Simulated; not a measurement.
# Sb4V2O10, RPBE: a self-consistent calculation at fixed positions

Program: an electronic-structure code (development build), plane waves with its own PAW datasets. The cell matches entry 9004154 of the Crystallography Open Database, at 1.000 times its volume per atom.

## Input

Lengths are in Å, energies in eV and positions fractional. Keys for the starting density, mixing and convergence are left out.

```yaml
crystal:
  lattice:
    - [8.9945, 2.3962, 0.0]
    - [8.9945, -2.3962, 0.0]
    - [0.4937, 0.0, -5.4778]
  atoms:
    - { symbol: Sb, position: [0.88154, 0.44098, 0.8486] }
    - { symbol: Sb, position: [0.55902, 0.11846, 0.6514] }
    - { symbol: Sb, position: [0.11846, 0.55902, 0.1514] }
    - { symbol: Sb, position: [0.44098, 0.88154, 0.3486] }
    - { symbol: V, position: [0.37157, 0.62843, 0.75] }
    - { symbol: V, position: [0.62843, 0.37157, 0.25] }
    - { symbol: O, position: [0.0412, 0.9588, 0.75] }
    - { symbol: O, position: [0.9588, 0.0412, 0.25] }
    - { symbol: O, position: [0.5673, 0.5761, 0.978] }
    - { symbol: O, position: [0.4239, 0.4327, 0.522] }
    - { symbol: O, position: [0.4327, 0.4239, 0.022] }
    - { symbol: O, position: [0.5761, 0.5673, 0.478] }
    - { symbol: O, position: [0.6204, 0.792, 0.6488] }
    - { symbol: O, position: [0.208, 0.3796, 0.8512] }
    - { symbol: O, position: [0.3796, 0.208, 0.3512] }
    - { symbol: O, position: [0.792, 0.6204, 0.1488] }
kpoints:
  mp_grid: { grid: [4, 4, 4], shift: [0.5, 0.5, 0.5] }
magnetization:
  spin_polarized: false
scf:
  occupations: { method: fermi_dirac }
  lower_state_search: "off"
hamiltonian:
  pseudopotentials: { kind: paw }
  xc: rpbe
basis:
  ecutwfc: 420
```

## Result

- Free energy: -37499.8037 eV per cell, -2343.7377 eV per atom (its zero depends on the PAW datasets)
- Energy extrapolated to zero smearing: -37499.7306 eV per cell
- Valence electrons: 146
- k-points at the start of the run: 20
- Spin: not polarised

Electrons near each atom are the smooth valence density's integral over a sphere (radii in Å: Sb 1.40, V 1.40, O 0.95). The spheres may overlap, only waves up to 11 Å⁻¹ are summed, and the values aren't ionic charges.

| Atom | Electrons |
|---|---|
| Sb 1 | 13.35 |
| Sb 2 | 13.35 |
| Sb 3 | 13.35 |
| Sb 4 | 13.35 |
| V 5 | 13.88 |
| V 6 | 13.88 |
| O 7 | 5.74 |
| O 8 | 5.74 |
| O 9 | 5.78 |
| O 10 | 5.78 |
| O 11 | 5.78 |
| O 12 | 5.78 |
| O 13 | 5.77 |
| O 14 | 5.77 |
| O 15 | 5.77 |
| O 16 | 5.77 |

Long-wave Fourier components of the smooth valence density, as its integral over the cell times exp(-iG·r), in electrons:

| h k l | d, Å | Re | Im |
|---|---|---|---|
| 1 1 0 | 8.958 | 6.26 | 0.00 |
| 0 1 0 | 4.630 | -32.5 | 0.00 |
| 1 0 0 | 4.630 | -32.5 | 0.00 |
| 2 2 0 | 4.479 | 8.13 | 0.00 |
| 1 2 0 | 3.738 | 12.2 | 0.00 |
| 2 1 0 | 3.738 | 12.2 | 0.00 |
| 0 1 1 | 3.577 | -26.0 | 0.00 |
| 1 0 1 | 3.577 | 26.0 | 0.00 |
| 0 1 -1 | 3.496 | -23.0 | 0.00 |
| 1 0 -1 | 3.496 | 23.0 | 0.00 |
| 1 2 1 | 3.171 | -36.2 | 0.00 |
| 2 1 1 | 3.171 | 36.2 | 0.00 |
| 1 2 -1 | 3.010 | 39.1 | 0.00 |
| 2 1 -1 | 3.010 | -39.1 | 0.00 |

This state isn't known to be the ground state.
